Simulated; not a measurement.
# Ba2CuWO6, a composed functional: a self-consistent calculation at fixed positions

Program: an electronic-structure code (development build), plane waves with its own PAW datasets. The cell matches entry 1521256 of the Crystallography Open Database, at 0.986 times its volume per atom.

## Input

Lengths are in Å, energies in eV and positions fractional. Keys for the starting density, mixing and convergence are left out.

```yaml
crystal:
  lattice:
    - [-2.7688742, 2.7688742, 4.29762199]
    - [2.7688742, -2.7688742, 4.29762199]
    - [2.7688742, 2.7688742, -4.29762199]
  atoms:
    - { symbol: Ba, position: [0.75, 0.25, 0.5] }
    - { symbol: Ba, position: [0.25, 0.75, 0.5] }
    - { symbol: Cu, position: [0.0, 0.0, 0.0] }
    - { symbol: W, position: [0.5, 0.5, 0.0] }
    - { symbol: O, position: [0.238, 0.272, 0.51] }
    - { symbol: O, position: [0.272, 0.762, 0.034] }
    - { symbol: O, position: [0.762, 0.728, 0.49] }
    - { symbol: O, position: [0.728, 0.238, 0.966] }
    - { symbol: O, position: [0.28, 0.28, 0.0] }
    - { symbol: O, position: [0.72, 0.72, 0.0] }
kpoints:
  mp_grid: { grid: [4, 4, 5], shift: [0.5, 0.5, 0.5] }
magnetization:
  spin_polarized: false
scf:
  occupations: { method: fermi_dirac }
  lower_state_search: "off"
hamiltonian:
  pseudopotentials: { kind: paw }
  xc: { exchange: r2scan, correlation: pbe }
basis:
  ecutwfc: 500
```

## Result

- Free energy: -32374.7199 eV per cell, -3237.4720 eV per atom (its zero depends on the PAW datasets)
- Energy extrapolated to zero smearing: -32374.6796 eV per cell
- Valence electrons: 89
- k-points at the start of the run: 40
- Spin: not polarised

Electrons near each atom are the smooth valence density's integral over a sphere (radii in Å: Ba 1.40, Cu 1.40, W 1.40, O 0.95). The spheres may overlap, only waves up to 11 Å⁻¹ are summed, and the values aren't ionic charges.

| Atom | Electrons |
|---|---|
| Ba 1 | 7.39 |
| Ba 2 | 7.39 |
| Cu 3 | 18.72 |
| W 4 | 13.61 |
| O 5 | 5.79 |
| O 6 | 5.79 |
| O 7 | 5.79 |
| O 8 | 5.79 |
| O 9 | 5.81 |
| O 10 | 5.81 |

Long-wave Fourier components of the smooth valence density, as its integral over the cell times exp(-iG·r), in electrons:

| h k l | d, Å | Re | Im |
|---|---|---|---|
| 0 1 0 | 4.655 | 3.84 | 0.00 |
| 0 1 -1 | 4.655 | 3.84 | 0.00 |
| 1 0 0 | 4.655 | 3.84 | 0.00 |
| 1 0 -1 | 4.655 | 3.84 | 0.00 |
| 1 1 -1 | 4.298 | 26.0 | 0.00 |
| 0 0 1 | 3.916 | 24.9 | 0.00 |
| 1 -1 0 | 3.916 | 24.9 | 0.00 |
| 0 2 -1 | 2.894 | 18.9 | 0.00 |
| 1 1 0 | 2.894 | 18.9 | 0.00 |
| 1 1 -2 | 2.894 | 18.9 | 0.00 |
| 2 0 -1 | 2.894 | 18.9 | 0.00 |
| 1 -1 1 | 2.769 | 18.2 | 0.00 |
| 1 -1 -1 | 2.769 | 18.2 | 0.00 |
| 1 2 -2 | 2.545 | 11.3 | 0.00 |

This state isn't known to be the ground state.
